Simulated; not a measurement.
# Ba2NdWO6, a composed functional: a self-consistent calculation at fixed positions

Program: an electronic-structure code (development build), plane waves with its own PAW datasets. The cell is a known structure type with other elements put in, then strained and with its atoms displaced. It was generated, and needn't be a real material.

## Input

Lengths are in Å, energies in eV and positions fractional. Keys for the starting density, mixing and convergence are left out.

```yaml
crystal:
  lattice:
    - [0.026864, 5.952815, -0.043975]
    - [5.885252, 0.026864, -0.00707]
    - [2.96106, 3.020952, -4.234512]
  atoms:
    - { symbol: Ba, position: [0.755038, 0.251249, 0.498] }
    - { symbol: Ba, position: [0.245691, 0.740725, 0.509646] }
    - { symbol: Nd, position: [0.985537, 0.983257, 0.014053] }
    - { symbol: W, position: [0.499889, 0.459881, 0.00859] }
    - { symbol: O, position: [0.262651, 0.308804, 0.44393] }
    - { symbol: O, position: [0.723454, 0.729293, 0.549374] }
    - { symbol: O, position: [0.281862, 0.271343, 0.998185] }
    - { symbol: O, position: [0.274897, 0.732181, 0.985617] }
    - { symbol: O, position: [0.720083, 0.738032, 0.987372] }
    - { symbol: O, position: [0.751795, 0.29627, 0.984227] }
kpoints:
  mp_grid: { grid: [4, 4, 4], shift: [0.5, 0.0, 0.5] }
magnetization:
  spin_polarized: false
scf:
  occupations: { method: gaussian, width: 0.0495 }
  lower_state_search: "off"
hamiltonian:
  pseudopotentials: { kind: paw }
  xc: { exchange: rpw86, correlation: lda }
basis:
  ecutwfc: 420
```

## Result

- Free energy: -33639.0898 eV per cell, -3363.9090 eV per atom (its zero depends on the PAW datasets)
- Energy extrapolated to zero smearing: -33639.0727 eV per cell
- Valence electrons: 84
- k-points at the start of the run: 32
- Spin: not polarised

Electrons near each atom are the smooth valence density's integral over a sphere (radii in Å: Ba 1.40, Nd 1.40, W 1.40, O 0.95). The spheres may overlap, only waves up to 11 Å⁻¹ are summed, and the values aren't ionic charges.

| Atom | Electrons |
|---|---|
| Ba 1 | 7.39 |
| Ba 2 | 7.40 |
| Nd 3 | 11.83 |
| W 4 | 14.07 |
| O 5 | 5.82 |
| O 6 | 5.81 |
| O 7 | 5.92 |
| O 8 | 5.76 |
| O 9 | 5.79 |
| O 10 | 5.94 |

Long-wave Fourier components of the smooth valence density, as its integral over the cell times exp(-iG·r), in electrons:

| h k l | d, Å | Re | Im |
|---|---|---|---|
| 1 0 1 | 4.894 | -5.81 | 0.29 |
| 0 1 1 | 4.828 | -4.70 | -1.67 |
| 1 0 0 | 4.826 | -4.23 | 0.90 |
| 0 1 0 | 4.818 | -6.46 | -0.78 |
| 0 0 1 | 4.209 | 18.9 | 0.23 |
| 1 1 1 | 4.204 | 18.6 | 1.35 |
| 1 -1 0 | 4.166 | 18.2 | -0.26 |
| 1 1 2 | 2.992 | 12.3 | 0.95 |
| 2 0 1 | 2.976 | 12.2 | 1.40 |
| 1 -1 1 | 2.974 | 12.3 | -4.92 |
| 1 1 0 | 2.957 | 11.7 | 2.58 |
| 1 -1 -1 | 2.948 | 11.6 | -1.60 |
| 0 2 1 | 2.942 | 11.0 | 2.90 |
| 1 0 2 | 2.553 | 0.61 | 0.35 |

This state isn't known to be the ground state.
